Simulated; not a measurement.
# Cu4Sc4O8, PBE +U: a self-consistent calculation at fixed positions

Program: an electronic-structure code (development build), plane waves with its own PAW datasets. The cell matches entry 4000159 of the Crystallography Open Database, at 1.003 times its volume per atom.

## Input

Lengths are in Å, energies in eV and positions fractional. Keys for the starting density, mixing and convergence are left out.

```yaml
crystal:
  lattice:
    - [1.60984145, 2.78832308, 0.0]
    - [4.82952436, -2.78832308, 0.0]
    - [0.0, 0.0, 11.41864288]
  atoms:
    - { symbol: Cu, position: [0.0, 0.3333, 0.25] }
    - { symbol: Cu, position: [0.5, 0.8333, 0.25] }
    - { symbol: Cu, position: [0.49995, 0.16665, 0.75] }
    - { symbol: Cu, position: [0.99995, 0.66665, 0.75] }
    - { symbol: Sc, position: [0.0, 0.0, 0.0] }
    - { symbol: Sc, position: [0.5, 0.5, 0.0] }
    - { symbol: Sc, position: [0.0, 0.0, 0.5] }
    - { symbol: Sc, position: [0.5, 0.5, 0.5] }
    - { symbol: O, position: [0.0, 0.3333, 0.08945] }
    - { symbol: O, position: [0.5, 0.8333, 0.08945] }
    - { symbol: O, position: [0.49995, 0.16665, 0.58945] }
    - { symbol: O, position: [0.99995, 0.66665, 0.58945] }
    - { symbol: O, position: [0.0, 0.3333, 0.41055] }
    - { symbol: O, position: [0.5, 0.8333, 0.41055] }
    - { symbol: O, position: [5.0e-05, 0.66665, 0.91055] }
    - { symbol: O, position: [0.50005, 0.16665, 0.91055] }
kpoints:
  mp_grid: { grid: [6, 3, 2], shift: [0.0, 0.5, 0.5] }
magnetization:
  spin_polarized: false
scf:
  occupations: { method: fermi_dirac, width: 0.0344 }
hamiltonian:
  pseudopotentials: { kind: paw }
  xc: pbe
  hubbard:
    projectors: all-electron-ortho-atomic
    sites: [{ species: Cu, l: d, u_eff: 2.53 }]
basis:
  ecutwfc: 420
```

## Result

- Free energy: -39600.0890 eV per cell, -2475.0056 eV per atom (its zero depends on the PAW datasets)
- Energy extrapolated to zero smearing: -39600.0890 eV per cell
- Valence electrons: 168
- k-points at the start of the run: 18
- Spin: not polarised

Electrons near each atom are the smooth valence density's integral over a sphere (radii in Å: Cu 1.40, Sc 1.40, O 0.95). The spheres may overlap, only waves up to 11 Å⁻¹ are summed, and the values aren't ionic charges.

| Atom | Electrons |
|---|---|
| Cu 1 | 19.00 |
| Cu 2 | 19.00 |
| Cu 3 | 19.00 |
| Cu 4 | 19.00 |
| Sc 5 | 9.95 |
| Sc 6 | 9.95 |
| Sc 7 | 9.96 |
| Sc 8 | 9.96 |
| O 9 | 5.78 |
| O 10 | 5.78 |
| O 11 | 5.78 |
| O 12 | 5.78 |
| O 13 | 5.78 |
| O 14 | 5.78 |
| O 15 | 5.78 |
| O 16 | 5.78 |

Eigenvalues of the Hubbard occupation matrices (for one spin):

- Cu 1 3d: 0.87 0.99 0.99 1.00 1.00
- Cu 2 3d: 0.87 0.99 0.99 1.00 1.00
- Cu 3 3d: 0.87 0.99 0.99 1.00 1.00
- Cu 4 3d: 0.87 0.99 0.99 1.00 1.00

Long-wave Fourier components of the smooth valence density, as its integral over the cell times exp(-iG·r), in electrons:

| h k l | d, Å | Re | Im |
|---|---|---|---|
| 0 0 2 | 5.709 | -14.2 | 0.00 |
| 0 0 4 | 2.855 | 59.6 | 0.00 |
| 0 2 0 | 2.788 | -21.7 | -0.01 |
| 1 1 0 | 2.788 | -21.7 | -0.01 |
| 1 -1 0 | 2.788 | -21.7 | 0.00 |
| 0 2 1 | 2.709 | 63.4 | 0.02 |
| 0 2 -1 | 2.709 | -63.4 | -0.02 |
| 1 1 1 | 2.709 | -63.4 | -0.02 |
| 1 1 -1 | 2.709 | 63.4 | 0.02 |
| 1 -1 1 | 2.709 | 63.4 | 0.00 |
| 1 -1 -1 | 2.709 | -63.4 | 0.00 |
| 0 2 2 | 2.506 | 41.1 | 0.01 |
| 0 2 -2 | 2.506 | 41.1 | 0.01 |
| 1 1 2 | 2.506 | 41.1 | 0.01 |

This state isn't known to be the ground state.
